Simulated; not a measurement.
# Cs2PdCl4, a composed functional: a self-consistent calculation at fixed positions

Program: an electronic-structure code (development build), plane waves with its own PAW datasets. The cell is strained, with displaced atoms. It was generated, and needn't be a real material.

## Input

Lengths are in Å, energies in eV and positions fractional. Keys for the starting density, mixing and convergence are left out.

```yaml
crystal:
  lattice:
    - [7.385702, 0.015585, 0.003997]
    - [0.015585, 7.401128, 0.015986]
    - [0.002522, 0.010087, 4.626039]
  atoms:
    - { symbol: Cs, position: [0.019054, 0.501064, 0.458837] }
    - { symbol: Cs, position: [0.49969, 0.99251, 0.526283] }
    - { symbol: Pd, position: [0.992823, 0.996408, 0.002835] }
    - { symbol: Cl, position: [0.20316, 0.226283, 0.017229] }
    - { symbol: Cl, position: [0.780838, 0.22749, 0.952039] }
    - { symbol: Cl, position: [0.783211, 0.784132, 0.974388] }
    - { symbol: Cl, position: [0.235841, 0.791285, 0.028919] }
kpoints:
  mp_grid: { grid: [2, 2, 2], shift: [0, 0, 0] }
magnetization:
  spin_polarized: false
scf:
  occupations: { method: fermi_dirac }
hamiltonian:
  pseudopotentials: { kind: paw }
  xc: { exchange: pbesol, correlation: pbesol, exx: { coeff: 0.322 } }
basis:
  ecutwfc: 420
```

## Result

The hybrid ran on the mesh above. Its free energy and density were then corrected to a 3×3×4 mesh, by adding the change that a PBEsol run showed between the two meshes.

- Free energy: -22462.6413 eV per cell, -3208.9488 eV per atom (its zero depends on the PAW datasets)
- Valence electrons: 64
- k-points at the start of the run: 8
- Spin: not polarised

Electrons near each atom are the smooth valence density's integral over a sphere (radii in Å: Cs 1.40, Pd 1.40, Cl 1.28). The spheres may overlap, only waves up to 11 Å⁻¹ are summed, and the values aren't ionic charges.

| Atom | Electrons |
|---|---|
| Cs 1 | 6.70 |
| Cs 2 | 6.70 |
| Pd 3 | 17.44 |
| Cl 4 | 6.27 |
| Cl 5 | 6.25 |
| Cl 6 | 6.32 |
| Cl 7 | 6.25 |

Long-wave Fourier components of the smooth valence density, as its integral over the cell times exp(-iG·r), in electrons:

| h k l | d, Å | Re | Im |
|---|---|---|---|
| 0 1 0 | 7.401 | 21.4 | 0.52 |
| 1 0 0 | 7.386 | 21.5 | -0.09 |
| 1 1 0 | 5.239 | 4.20 | 0.14 |
| 1 -1 0 | 5.217 | 3.86 | 2.06 |
| 0 0 1 | 4.626 | 25.0 | 0.14 |
| 0 1 1 | 3.930 | 18.0 | 1.74 |
| 1 0 1 | 3.922 | 13.7 | -0.94 |
| 1 0 -1 | 3.919 | 20.9 | 2.94 |
| 0 1 -1 | 3.915 | 16.1 | -1.74 |
| 0 2 0 | 3.700 | 5.07 | 2.47 |
| 2 0 0 | 3.693 | 5.10 | 0.43 |
| 1 1 1 | 3.474 | 20.4 | 0.01 |
| 1 -1 -1 | 3.465 | 21.4 | 0.35 |
| 1 1 -1 | 3.461 | 21.1 | -0.81 |

This state isn't known to be the ground state.
